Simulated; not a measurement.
# Rb2Sb2Al2O7, PBE: a self-consistent calculation at fixed positions

Program: an electronic-structure code (development build), plane waves with its own PAW datasets. The cell is a known structure type with other elements put in, then strained and with its atoms displaced. It was generated, and needn't be a real material.

## Input

Lengths are in Å, energies in eV and positions fractional. Keys for the starting density, mixing and convergence are left out.

```yaml
crystal:
  lattice:
    - [5.55016, 0.094877, -0.065046]
    - [-2.692914, 4.960363, 0.128492]
    - [-0.092907, 0.158279, 8.28806]
  atoms:
    - { symbol: Rb, position: [0.309247, 0.647339, 0.594197] }
    - { symbol: Rb, position: [0.672582, 0.341157, 0.400736] }
    - { symbol: Sb, position: [0.300775, 0.682473, 0.146654] }
    - { symbol: Sb, position: [0.657336, 0.33428, 0.853478] }
    - { symbol: Al, position: [0.998856, 0.043436, 0.21101] }
    - { symbol: Al, position: [0.030768, 0.037773, 0.806036] }
    - { symbol: O, position: [0.159056, 0.832007, 0.276949] }
    - { symbol: O, position: [0.175087, 0.333937, 0.301504] }
    - { symbol: O, position: [0.669167, 0.851197, 0.290252] }
    - { symbol: O, position: [0.805618, 0.156127, 0.717672] }
    - { symbol: O, position: [0.303647, 0.140309, 0.712413] }
    - { symbol: O, position: [0.841094, 0.63369, 0.703211] }
    - { symbol: O, position: [0.063598, 0.993364, 0.012155] }
kpoints:
  mp_grid: { grid: [4, 4, 2], shift: [0.5, 0.0, 0.5] }
magnetization:
  spin_polarized: false
scf:
  occupations: { method: fermi_dirac }
  lower_state_search: "off"
hamiltonian:
  pseudopotentials: { kind: paw }
  xc: pbe
basis:
  ecutwfc: 420
```

## Result

- Free energy: -24558.0002 eV per cell, -1889.0769 eV per atom (its zero depends on the PAW datasets)
- Energy extrapolated to zero smearing: -24558.0002 eV per cell
- Valence electrons: 96
- k-points at the start of the run: 16
- Spin: not polarised

Electrons near each atom are the smooth valence density's integral over a sphere (radii in Å: Rb 1.40, Sb 1.40, Al 1.40, O 0.95). The spheres may overlap, only waves up to 11 Å⁻¹ are summed, and the values aren't ionic charges.

| Atom | Electrons |
|---|---|
| Rb 1 | 7.49 |
| Rb 2 | 7.49 |
| Sb 3 | 13.47 |
| Sb 4 | 13.42 |
| Al 5 | 4.51 |
| Al 6 | 4.60 |
| O 7 | 5.86 |
| O 8 | 5.76 |
| O 9 | 5.69 |
| O 10 | 5.75 |
| O 11 | 5.83 |
| O 12 | 5.67 |
| O 13 | 5.81 |

Long-wave Fourier components of the smooth valence density, as the integral over the cell of the density times exp(-iG·r), in electrons:

| h k l | d, Å | Re | Im |
|---|---|---|---|
| 0 0 1 | 8.282 | 2.05 | -0.70 |
| 0 1 0 | 5.003 | -3.65 | -0.46 |
| 1 0 0 | 4.923 | -1.65 | -4.20 |
| 1 -1 0 | 4.782 | -8.55 | -5.43 |
| 0 1 1 | 4.358 | 23.8 | -0.89 |
| 1 0 -1 | 4.236 | 20.5 | -0.79 |
| 1 0 1 | 4.228 | -15.6 | -4.48 |
| 1 -1 -1 | 4.213 | -16.3 | -4.46 |
| 0 1 -1 | 4.210 | -14.1 | 2.45 |
| 0 0 2 | 4.141 | -25.9 | -0.40 |
| 1 -1 1 | 4.073 | 18.3 | -3.20 |
| 0 1 2 | 3.253 | 19.9 | -0.71 |
| 1 -1 -2 | 3.193 | -13.0 | -3.66 |
| 1 0 -2 | 3.172 | 19.7 | 1.75 |

This state isn't known to be the ground state.
